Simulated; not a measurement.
# AsHgN3O6, r2SCAN: a self-consistent calculation at fixed positions

Program: an electronic-structure code (development build), plane waves with its own PAW datasets. The cell is a known structure type with other elements put in, then strained and with its atoms displaced. It was generated, and needn't be a real material.

## Input

Lengths are in Å, energies in eV and positions fractional. Keys for the starting density, mixing and convergence are left out.

```yaml
crystal:
  lattice:
    - [5.022474, 0.02078, 0.018639]
    - [0.02078, 4.935781, -0.047442]
    - [0.018639, -0.047442, 5.066217]
  atoms:
    - { symbol: As, position: [0.005026, 0.997029, 0.019052] }
    - { symbol: Hg, position: [0.496311, 0.482491, 0.484093] }
    - { symbol: "N", position: [0.992546, 0.506994, 0.511331] }
    - { symbol: "N", position: [0.514791, 0.994983, 0.48975] }
    - { symbol: "N", position: [0.50915, 0.504803, 0.000563] }
    - { symbol: O, position: [0.985456, 0.248153, 0.494595] }
    - { symbol: O, position: [0.981044, 0.770791, 0.509211] }
    - { symbol: O, position: [0.495208, 0.989324, 0.228402] }
    - { symbol: O, position: [0.486037, 0.004774, 0.764404] }
    - { symbol: O, position: [0.224298, 0.481245, 0.005057] }
    - { symbol: O, position: [0.734207, 0.490634, 0.000593] }
kpoints:
  mp_grid: { grid: [4, 4, 4], shift: [0.0, 0.5, 0.5] }
magnetization:
  spin_polarized: false
scf:
  occupations: { method: fermi_dirac }
  lower_state_search: "off"
hamiltonian:
  pseudopotentials: { kind: paw }
  xc: r2scan
basis:
  ecutwfc: 500
```

## Result

- Free energy: -23229.2195 eV per cell, -2111.7472 eV per atom (its zero depends on the PAW datasets)
- Energy extrapolated to zero smearing: -23229.0933 eV per cell
- Valence electrons: 86
- k-points at the start of the run: 32
- Spin: not polarised

Electrons near each atom are the smooth valence density's integral over a sphere (radii in Å: As 1.40, Hg 1.40, N 1.02, O 0.95). The spheres may overlap, only waves up to 11 Å⁻¹ are summed, and the values aren't ionic charges.

| Atom | Electrons |
|---|---|
| As 1 | 13.42 |
| Hg 2 | 18.68 |
| N 3 | 5.71 |
| N 4 | 5.35 |
| N 5 | 5.97 |
| O 6 | 5.79 |
| O 7 | 5.73 |
| O 8 | 5.72 |
| O 9 | 5.60 |
| O 10 | 5.54 |
| O 11 | 6.15 |

Long-wave Fourier components of the smooth valence density, as its integral over the cell times exp(-iG·r), in electrons:

| h k l | d, Å | Re | Im |
|---|---|---|---|
| 0 0 1 | 5.065 | -6.99 | -3.13 |
| 1 0 0 | 5.022 | -7.88 | 0.48 |
| 0 1 0 | 4.935 | -7.04 | -1.88 |
| 1 0 1 | 3.580 | 11.5 | -0.77 |
| 0 1 -1 | 3.569 | 12.5 | 1.01 |
| 1 0 -1 | 3.553 | 11.3 | -2.11 |
| 1 1 0 | 3.535 | 11.9 | 0.87 |
| 1 -1 0 | 3.505 | 12.7 | -1.75 |
| 0 1 1 | 3.502 | 12.1 | 0.70 |
| 1 1 -1 | 2.910 | 4.88 | -0.03 |
| 1 -1 1 | 2.908 | 5.79 | -2.12 |
| 1 1 1 | 2.888 | 4.31 | -4.93 |
| 1 -1 -1 | 2.857 | 3.71 | 2.57 |
| 0 0 2 | 2.533 | 34.4 | -0.85 |

This state isn't known to be the ground state.
